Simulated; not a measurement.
# Na2Fe2O4, PBE +U: a self-consistent calculation at fixed positions

Program: an electronic-structure code (development build), plane waves with its own PAW datasets. The cell matches entry 1010644 of the Crystallography Open Database, at 1.041 times its volume per atom.

## Input

Lengths are in Å, energies in eV and positions fractional. Keys for the starting density, mixing and convergence are left out.

```yaml
crystal:
  lattice:
    - [10.50380882, 2.94556395, 0.0]
    - [9.67778497, 4.30252929, 2.61438422]
    - [10.50380882, 1.35696534, 2.61438422]
  atoms:
    - { symbol: Na, position: [0.0, 0.0, 0.0], spin: 0.0 }
    - { symbol: Na, position: [0.5, 0.5, 0.5], spin: 0.0 }
    - { symbol: Fe, position: [0.25, 0.25, 0.25], spin: 4.0 }
    - { symbol: Fe, position: [0.75, 0.75, 0.75], spin: 4.0 }
    - { symbol: O, position: [0.111, 0.111, 0.111], spin: 0.0 }
    - { symbol: O, position: [0.611, 0.611, 0.611], spin: 0.0 }
    - { symbol: O, position: [0.389, 0.389, 0.389], spin: 0.0 }
    - { symbol: O, position: [0.889, 0.889, 0.889], spin: 0.0 }
kpoints:
  mp_grid: { grid: [7, 7, 7], shift: [0.5, 0.5, 0.5] }
magnetization:
  spin_polarized: true
scf:
  occupations: { method: fermi_dirac, width: 0.0162 }
hamiltonian:
  pseudopotentials: { kind: paw }
  xc: pbe
  hubbard:
    projectors: all-electron-ortho-atomic
    sites: [{ species: Fe, l: d, u_eff: 2.23 }]
basis:
  ecutwfc: 420
```

## Result

- Free energy: -14201.4781 eV per cell, -1775.1848 eV per atom (its zero depends on the PAW datasets)
- Energy extrapolated to zero smearing: -14201.4781 eV per cell
- Valence electrons: 74
- k-points at the start of the run: 44
- Spin: collinear
- Total spin moment of the cell: about 2.0 μB

Electrons near each atom are the smooth valence density's integral over a sphere (radii in Å: Na 1.40, Fe 1.40, O 0.95). The spheres may overlap, only waves up to 11 Å⁻¹ are summed, and the values aren't ionic charges. The spin moments are the program's own, from other spheres that don't overlap.

| Atom | Electrons | Spin moment, μB |
|---|---|---|
| Na 1 | 8.35 | 0.00 |
| Na 2 | 8.35 | 0.00 |
| Fe 3 | 16.40 | 0.94 |
| Fe 4 | 16.40 | 0.94 |
| O 5 | 5.68 | -0.04 |
| O 6 | 5.68 | -0.04 |
| O 7 | 5.68 | -0.04 |
| O 8 | 5.68 | -0.04 |

Long-wave Fourier components of the smooth valence density, as its integral over the cell times exp(-iG·r), in electrons:

| h k l | d, Å | Re | Im |
|---|---|---|---|
| 2 2 2 | 5.383 | -23.6 | 0.00 |
| 4 4 4 | 2.691 | 25.5 | 0.00 |
| 1 0 1 | 2.614 | -5.42 | 0.00 |
| 0 1 1 | 2.614 | -5.42 | 0.00 |
| 1 1 0 | 2.614 | -5.42 | 0.00 |
| 1 2 1 | 2.517 | 17.8 | 0.00 |
| 2 1 1 | 2.517 | 17.8 | 0.00 |
| 1 1 2 | 2.517 | 17.8 | 0.00 |
| 3 2 3 | 2.215 | 40.4 | 0.00 |
| 2 3 3 | 2.215 | 40.4 | 0.00 |
| 3 3 2 | 2.215 | 40.4 | 0.00 |
| 3 4 3 | 2.048 | 3.03 | 0.00 |
| 3 3 4 | 2.048 | 3.03 | 0.00 |
| 4 3 3 | 2.048 | 3.03 | 0.00 |

This state isn't known to be the ground state.
